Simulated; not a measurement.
# Sc2Mn4, r2SCAN0: a self-consistent calculation at fixed positions

Program: an electronic-structure code (development build), plane waves with its own PAW datasets. The cell is a known structure type with other elements put in, at an estimated volume. It was generated, and needn't be a real material.

## Input

Lengths are in Å, energies in eV and positions fractional. Keys for the starting density, mixing and convergence are left out.

```yaml
crystal:
  lattice:
    - [0.0, 3.570826, 3.570826]
    - [3.570826, 0.0, 3.570826]
    - [3.570826, 3.570826, 0.0]
  atoms:
    - { symbol: Sc, position: [0.0, 0.0, 0.0] }
    - { symbol: Sc, position: [0.25, 0.25, 0.25] }
    - { symbol: Mn, position: [0.625, 0.625, 0.625] }
    - { symbol: Mn, position: [0.125, 0.625, 0.625] }
    - { symbol: Mn, position: [0.625, 0.625, 0.125] }
    - { symbol: Mn, position: [0.625, 0.125, 0.625] }
kpoints:
  mp_grid: { grid: [3, 3, 3], shift: [0, 0, 0] }
magnetization:
  spin_polarized: false
scf:
  occupations: { method: cold, width: 0.0919 }
hamiltonian:
  pseudopotentials: { kind: paw }
  xc: r2scan0
basis:
  ecutwfc: 500
```

## Result

The hybrid ran on the mesh above. Its free energy and density were then corrected to a 5×5×5 mesh, by adding the change that an r2SCAN run showed between the two meshes.

- Free energy: -19879.1733 eV per cell, -3313.1956 eV per atom (its zero depends on the PAW datasets)
- Valence electrons: 82
- k-points at the start of the run: 4
- Spin: not polarised

Electrons near each atom are the smooth valence density's integral over a sphere (radii in Å: Sc 1.40, Mn 1.40). The spheres may overlap, only waves up to 11 Å⁻¹ are summed, and the values aren't ionic charges.

| Atom | Electrons |
|---|---|
| Sc 1 | 9.52 |
| Sc 2 | 9.52 |
| Mn 3 | 14.76 |
| Mn 4 | 14.76 |
| Mn 5 | 14.76 |
| Mn 6 | 14.76 |

Long-wave Fourier components of the smooth valence density, as the integral over the cell of the density times exp(-iG·r), in electrons:

| h k l | d, Å | Re | Im |
|---|---|---|---|
| 0 1 0 | 4.123 | -9.40 | 9.40 |
| 1 0 0 | 4.123 | -9.40 | 9.40 |
| 0 0 1 | 4.123 | -9.40 | 9.40 |
| 1 1 1 | 4.123 | -9.40 | -9.40 |
| 1 -1 0 | 2.525 | 10.6 | 0.00 |
| 0 1 -1 | 2.525 | 10.6 | 0.00 |
| 1 0 -1 | 2.525 | 10.6 | 0.00 |
| 1 2 1 | 2.525 | 10.6 | 0.00 |
| 2 1 1 | 2.525 | 10.6 | 0.00 |
| 1 1 2 | 2.525 | 10.6 | 0.00 |
| 1 -1 1 | 2.153 | 15.7 | -15.7 |
| 1 -1 -1 | 2.153 | 15.7 | 15.7 |
| 0 2 1 | 2.153 | 15.7 | 15.7 |
| 1 1 -1 | 2.153 | 15.7 | -15.7 |

This state isn't known to be the ground state. Spin polarisation was switched off, and a magnetic state may lie much lower.
